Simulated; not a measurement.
# Ti2S2, PBE: a self-consistent calculation at fixed positions

Program: an electronic-structure code (development build), plane waves with its own PAW datasets. The cell is strained, with displaced atoms. It was generated, and needn't be a real material.

## Input

Lengths are in Å, energies in eV and positions fractional. Keys for the starting density, mixing and convergence are left out.

```yaml
crystal:
  lattice:
    - [3.200167, 0.005484, 0.024997]
    - [-1.595334, 2.733544, 0.016517]
    - [0.048935, 0.065587, 6.194496]
  atoms:
    - { symbol: Ti, position: [0.373318, 0.797336, 0.25294] }
    - { symbol: Ti, position: [0.673474, 0.27909, 0.774001] }
    - { symbol: S, position: [0.054942, 0.98892, 0.0029] }
    - { symbol: S, position: [0.037879, 0.041587, 0.499965] }
kpoints:
  mp_grid: { grid: [6, 7, 3], shift: [0.5, 0.5, 0.0] }
magnetization:
  spin_polarized: false
scf:
  occupations: { method: gaussian, width: 0.0162 }
  lower_state_search: "off"
hamiltonian:
  pseudopotentials: { kind: paw }
  xc: pbe
basis:
  ecutwfc: 420
```

## Result

- Free energy: -6806.9560 eV per cell, -1701.7390 eV per atom (its zero depends on the PAW datasets)
- Energy extrapolated to zero smearing: -6806.9558 eV per cell
- Valence electrons: 36
- k-points at the start of the run: 63
- Spin: not polarised

Electrons near each atom are the smooth valence density's integral over a sphere (radii in Å: Ti 1.40, S 1.32). The spheres may overlap, only waves up to 11 Å⁻¹ are summed, and the values aren't ionic charges.

| Atom | Electrons |
|---|---|
| Ti 1 | 11.59 |
| Ti 2 | 11.45 |
| S 3 | 6.01 |
| S 4 | 5.77 |

Long-wave Fourier components of the smooth valence density, as its integral over the cell times exp(-iG·r), in electrons:

| h k l | d, Å | Re | Im |
|---|---|---|---|
| 0 0 1 | 6.193 | 1.38 | -0.21 |
| 0 0 2 | 3.096 | -9.21 | 2.50 |
| 1 0 0 | 2.766 | -3.62 | -0.19 |
| 1 -1 0 | 2.758 | -7.14 | -2.01 |
| 0 1 0 | 2.736 | 5.16 | -0.58 |
| 1 0 1 | 2.549 | -10.5 | 2.22 |
| 1 -1 1 | 2.522 | 5.76 | -0.81 |
| 0 1 1 | 2.522 | 12.0 | -3.47 |
| 1 -1 -1 | 2.517 | -7.38 | -2.15 |
| 1 0 -1 | 2.503 | 9.47 | -0.74 |
| 0 1 -1 | 2.483 | -12.0 | 2.53 |
| 1 0 2 | 2.088 | 6.55 | -2.14 |
| 0 1 2 | 2.072 | 2.69 | -0.58 |
| 0 0 3 | 2.064 | -1.96 | 0.45 |

This state isn't known to be the ground state.
